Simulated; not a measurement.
# NaBiCs2Cl6, a composed functional: a self-consistent calculation at fixed positions

Program: an electronic-structure code (development build), plane waves with its own PAW datasets. The cell matches entry 4002957 of the Crystallography Open Database, at 1.005 times its volume per atom.

## Input

Lengths are in Å, energies in eV and positions fractional. Keys for the starting density, mixing and convergence are left out.

```yaml
crystal:
  lattice:
    - [0.0, 5.4310065, 5.4310065]
    - [5.4310065, 0.0, 5.4310065]
    - [5.4310065, 5.4310065, 0.0]
  atoms:
    - { symbol: Na, position: [0.0, 0.0, 0.0] }
    - { symbol: Bi, position: [0.5, 0.5, 0.5] }
    - { symbol: Cs, position: [0.25, 0.25, 0.25] }
    - { symbol: Cs, position: [0.75, 0.75, 0.75] }
    - { symbol: Cl, position: [0.7477, 0.2523, 0.2523] }
    - { symbol: Cl, position: [0.2523, 0.7477, 0.2523] }
    - { symbol: Cl, position: [0.2523, 0.7477, 0.7477] }
    - { symbol: Cl, position: [0.7477, 0.2523, 0.7477] }
    - { symbol: Cl, position: [0.2523, 0.2523, 0.7477] }
    - { symbol: Cl, position: [0.7477, 0.7477, 0.2523] }
kpoints:
  mp_grid: { grid: [3, 3, 3], shift: [0.0, 0.0, 0.0] }
magnetization:
  spin_polarized: false
scf:
  occupations: { method: fermi_dirac, width: 0.1216 }
  lower_state_search: "off"
hamiltonian:
  pseudopotentials: { kind: paw }
  xc:
    exchange: { pbe: { weight: 1.0, kappa: 0.893, mu: 0.2755 } }
    correlation: pbesol
basis:
  ecutwfc: 420
```

## Result

- Free energy: -32068.0504 eV per cell, -3206.8050 eV per atom (its zero depends on the PAW datasets)
- Energy extrapolated to zero smearing: -32068.0504 eV per cell
- Valence electrons: 84
- k-points at the start of the run: 4
- Spin: not polarised

Electrons near each atom are the smooth valence density's integral over a sphere (radii in Å: Na 1.40, Bi 1.40, Cs 1.40, Cl 1.28). The spheres may overlap, only waves up to 11 Å⁻¹ are summed, and the values aren't ionic charges.

| Atom | Electrons |
|---|---|
| Na 1 | 8.29 |
| Bi 2 | 12.58 |
| Cs 3 | 6.67 |
| Cs 4 | 6.67 |
| Cl 5 | 6.23 |
| Cl 6 | 6.23 |
| Cl 7 | 6.23 |
| Cl 8 | 6.23 |
| Cl 9 | 6.23 |
| Cl 10 | 6.23 |

Long-wave Fourier components of the smooth valence density, as its integral over the cell times exp(-iG·r), in electrons:

| h k l | d, Å | Re | Im |
|---|---|---|---|
| 0 0 1 | 6.271 | -4.80 | 0.00 |
| 0 1 0 | 6.271 | -4.80 | 0.00 |
| 1 0 0 | 6.271 | -4.80 | 0.00 |
| 1 1 1 | 6.271 | -4.80 | 0.00 |
| 0 1 1 | 5.431 | 18.9 | 0.00 |
| 1 0 1 | 5.431 | 18.9 | 0.00 |
| 1 1 0 | 5.431 | 18.9 | 0.00 |
| 0 1 -1 | 3.840 | 16.3 | 0.00 |
| 1 0 -1 | 3.840 | 16.3 | 0.00 |
| 1 1 2 | 3.840 | 16.3 | 0.00 |
| 1 -1 0 | 3.840 | 16.3 | 0.00 |
| 1 2 1 | 3.840 | 16.3 | 0.00 |
| 2 1 1 | 3.840 | 16.3 | 0.00 |
| 0 1 2 | 3.275 | -1.52 | 0.00 |

This state isn't known to be the ground state.
